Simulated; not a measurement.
# K2F2Ni2Sb2, LDA +U: a self-consistent calculation at fixed positions

Program: an electronic-structure code (development build), plane waves with its own PAW datasets. The cell is a known structure type with other elements put in, at an estimated volume. It was generated, and needn't be a real material.

## Input

Lengths are in Å, energies in eV and positions fractional. Keys for the starting density, mixing and convergence are left out.

```yaml
crystal:
  lattice:
    - [4.341611, 0.0, 0.0]
    - [0.0, 4.341611, 0.0]
    - [0.0, 0.0, 9.565766]
  atoms:
    - { symbol: K, position: [0.75, 0.75, 0.35079] }
    - { symbol: K, position: [0.25, 0.25, 0.64921] }
    - { symbol: F, position: [0.25, 0.75, 0.5] }
    - { symbol: F, position: [0.75, 0.25, 0.5] }
    - { symbol: Ni, position: [0.25, 0.75, 0.0], spin: 2, spin_axis: [0.1533, 0.95243, -0.2634] }
    - { symbol: Ni, position: [0.75, 0.25, 0.0], spin: 2, spin_axis: [-0.63371, 0.62009, -0.46249] }
    - { symbol: Sb, position: [0.25, 0.25, 0.16604] }
    - { symbol: Sb, position: [0.75, 0.75, 0.83396] }
kpoints:
  mp_grid: { grid: [4, 4, 2], shift: [0.5, 0.5, 0.0] }
magnetization:
  noncollinear: true
  spin_orbit: false
scf:
  occupations: { method: fermi_dirac, width: 0.0755 }
hamiltonian:
  pseudopotentials: { kind: paw }
  xc: lda
  hubbard:
    projectors: all-electron-ortho-atomic
    sites: [{ species: Ni, l: d, u_eff: 6.51 }]
basis:
  ecutwfc: 420
```

## Result

- Free energy: -28794.4692 eV per cell, -3599.3086 eV per atom (its zero depends on the PAW datasets)
- Energy extrapolated to zero smearing: -28794.4340 eV per cell
- Valence electrons: 98
- k-points at the start of the run: 32
- Spin: spinor wavefunctions, with every site's spin moment under 0.01 μB

Electrons near each atom are the smooth valence density's integral over a sphere (radii in Å: K 1.40, F 0.96, Ni 1.38, Sb 1.40). The spheres may overlap, only waves up to 11 Å⁻¹ are summed, and the values aren't ionic charges.

| Atom | Electrons |
|---|---|
| K 1 | 7.87 |
| K 2 | 7.87 |
| F 3 | 6.62 |
| F 4 | 6.62 |
| Ni 5 | 17.49 |
| Ni 6 | 17.49 |
| Sb 7 | 12.95 |
| Sb 8 | 12.95 |

Eigenvalues of the Hubbard occupation matrices (spin and orbital together):

- Ni 5 3d: 0.90 0.90 0.90 0.90 0.90 0.90 0.93 0.93 0.94 0.94
- Ni 6 3d: 0.90 0.90 0.90 0.90 0.90 0.90 0.93 0.93 0.94 0.94

Long-wave Fourier components of the smooth valence density, as its integral over the cell times exp(-iG·r), in electrons:

| h k l | d, Å | Re | Im |
|---|---|---|---|
| 0 0 1 | 9.566 | 25.2 | 0.00 |
| 0 0 2 | 4.783 | 29.7 | 0.00 |
| 0 1 1 | 3.954 | -8.33 | 0.00 |
| 0 1 -1 | 3.954 | 8.33 | 0.00 |
| 1 0 1 | 3.954 | -8.33 | 0.00 |
| 1 0 -1 | 3.954 | 8.33 | 0.00 |
| 0 1 2 | 3.215 | -26.4 | 0.00 |
| 0 1 -2 | 3.215 | 26.4 | 0.00 |
| 1 0 2 | 3.215 | -26.4 | 0.00 |
| 1 0 -2 | 3.215 | 26.4 | 0.00 |
| 0 0 3 | 3.189 | 8.16 | 0.00 |
| 1 1 0 | 3.070 | 10.6 | 0.00 |
| 1 -1 0 | 3.070 | -10.6 | 0.00 |
| 1 1 1 | 2.923 | 13.2 | 0.00 |

A later search on this cell and these settings reached a state 86 meV per atom lower, so the state above isn't the ground state.
